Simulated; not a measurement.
# BiN2Th2, r2SCAN: a self-consistent calculation at fixed positions

Program: an electronic-structure code (development build), plane waves with its own PAW datasets. The cell is strained, with displaced atoms. It was generated, and needn't be a real material.

## Input

Lengths are in Å, energies in eV and positions fractional. Keys for the starting density, mixing and convergence are left out.

```yaml
crystal:
  lattice:
    - [0.080609, 3.979095, -0.040674]
    - [4.175828, 0.080609, 0.111949]
    - [1.941133, 2.097825, -6.7395]
  atoms:
    - { symbol: Bi, position: [0.99764, 0.997707, 0.999403] }
    - { symbol: "N", position: [0.247015, 0.741118, 0.498347] }
    - { symbol: "N", position: [0.75685, 0.244254, 0.503797] }
    - { symbol: Th, position: [0.362312, 0.344922, 0.307908] }
    - { symbol: Th, position: [0.652106, 0.644758, 0.699501] }
kpoints:
  mp_grid: { grid: [5, 5, 3], shift: [0.0, 0.0, 0.0] }
magnetization:
  spin_polarized: false
scf:
  occupations: { method: fermi_dirac }
  lower_state_search: "off"
hamiltonian:
  pseudopotentials: { kind: paw }
  xc: r2scan
basis:
  ecutwfc: 500
```

## Result

- Free energy: -39677.3735 eV per cell, -7935.4747 eV per atom (its zero depends on the PAW datasets)
- Energy extrapolated to zero smearing: -39677.3361 eV per cell
- Valence electrons: 49
- k-points at the start of the run: 38
- Spin: not polarised

Electrons near each atom are the smooth valence density's integral over a sphere (radii in Å: Bi 1.40, N 1.02, Th 1.40). The spheres may overlap, only waves up to 11 Å⁻¹ are summed, and the values aren't ionic charges.

| Atom | Electrons |
|---|---|
| Bi 1 | 13.00 |
| N 2 | 4.90 |
| N 3 | 4.89 |
| Th 4 | 8.58 |
| Th 5 | 8.56 |

Long-wave Fourier components of the smooth valence density, as the integral over the cell of the density times exp(-iG·r), in electrons:

| h k l | d, Å | Re | Im |
|---|---|---|---|
| 0 0 1 | 6.766 | -2.80 | 0.26 |
| 0 1 0 | 4.047 | 3.13 | -0.09 |
| 0 1 1 | 3.924 | 3.75 | 0.14 |
| 1 0 1 | 3.838 | 3.47 | 0.62 |
| 1 0 0 | 3.792 | 3.27 | 0.46 |
| 0 0 2 | 3.383 | 9.31 | 0.31 |
| 0 1 -1 | 3.149 | 16.4 | 0.54 |
| 1 0 2 | 3.016 | 16.0 | -0.53 |
| 0 1 2 | 2.981 | 14.8 | 0.06 |
| 1 0 -1 | 2.951 | 14.7 | -0.07 |
| 1 1 1 | 2.937 | 8.12 | -0.21 |
| 1 -1 0 | 2.821 | 7.34 | -0.13 |
| 1 1 0 | 2.717 | 11.7 | 0.46 |
| 1 1 2 | 2.672 | 10.8 | 0.52 |

This state isn't known to be the ground state.
